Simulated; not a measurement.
# SbAsMg2Cu2, PBE: a self-consistent calculation at fixed positions

Program: an electronic-structure code (development build), plane waves with its own PAW datasets. The cell is a crystal's, with a point defect. It was generated, and needn't be a real material.

## Input

Lengths are in Å, energies in eV and positions fractional. Keys for the starting density, mixing and convergence are left out.

```yaml
crystal:
  lattice:
    - [-6.010489, 2.961259, 2.934947]
    - [3.063849, 0.010091, 3.042066]
    - [3.043763, 3.008121, 0.030176]
  atoms:
    - { symbol: Sb, position: [0.950551, 0.975826, 0.986685] }
    - { symbol: As, position: [0.512702, 0.499442, 0.549433] }
    - { symbol: Mg, position: [0.256727, 0.797155, 0.723502] }
    - { symbol: Mg, position: [0.771065, 0.204647, 0.289014] }
    - { symbol: Cu, position: [0.141513, 0.371652, 0.362676] }
    - { symbol: Cu, position: [0.625885, 0.867605, 0.832175] }
kpoints:
  mp_grid: { grid: [3, 5, 5], shift: [0.0, 0.5, 0.5] }
magnetization:
  spin_polarized: false
scf:
  occupations: { method: fermi_dirac }
  lower_state_search: "off"
hamiltonian:
  pseudopotentials: { kind: paw }
  xc: pbe
basis:
  ecutwfc: 420
```

## Result

- Free energy: -28438.7411 eV per cell, -4739.7902 eV per atom (its zero depends on the PAW datasets)
- Energy extrapolated to zero smearing: -28438.7283 eV per cell
- Valence electrons: 88
- k-points at the start of the run: 38
- Spin: not polarised

Electrons near each atom are the smooth valence density's integral over a sphere (radii in Å: Sb 1.40, As 1.40, Mg 1.40, Cu 1.40). The spheres may overlap, only waves up to 11 Å⁻¹ are summed, and the values aren't ionic charges.

| Atom | Electrons |
|---|---|
| Sb 1 | 13.43 |
| As 2 | 14.14 |
| Mg 3 | 9.02 |
| Mg 4 | 9.22 |
| Cu 5 | 18.68 |
| Cu 6 | 19.09 |

Long-wave Fourier components of the smooth valence density, as its integral over the cell times exp(-iG·r), in electrons:

| h k l | d, Å | Re | Im |
|---|---|---|---|
| 1 0 0 | 6.871 | -1.50 | 3.91 |
| 1 -1 -1 | 3.678 | -1.79 | -3.36 |
| 0 1 0 | 3.650 | 3.02 | 1.71 |
| 0 0 1 | 3.621 | -6.09 | 6.11 |
| 0 1 1 | 3.510 | -1.09 | 29.9 |
| 1 -1 0 | 3.494 | 9.47 | 32.7 |
| 1 0 -1 | 3.464 | 12.6 | 35.5 |
| 2 0 0 | 3.436 | 0.81 | -23.8 |
| 2 -1 -1 | 3.029 | 4.37 | 12.2 |
| 1 1 0 | 3.007 | 2.59 | 2.54 |
| 1 0 1 | 2.994 | 2.45 | -5.57 |
| 1 1 1 | 2.765 | 2.30 | 5.27 |
| 2 -1 0 | 2.762 | -5.65 | 4.22 |
| 2 0 -1 | 2.744 | -0.72 | 2.59 |

This state isn't known to be the ground state.
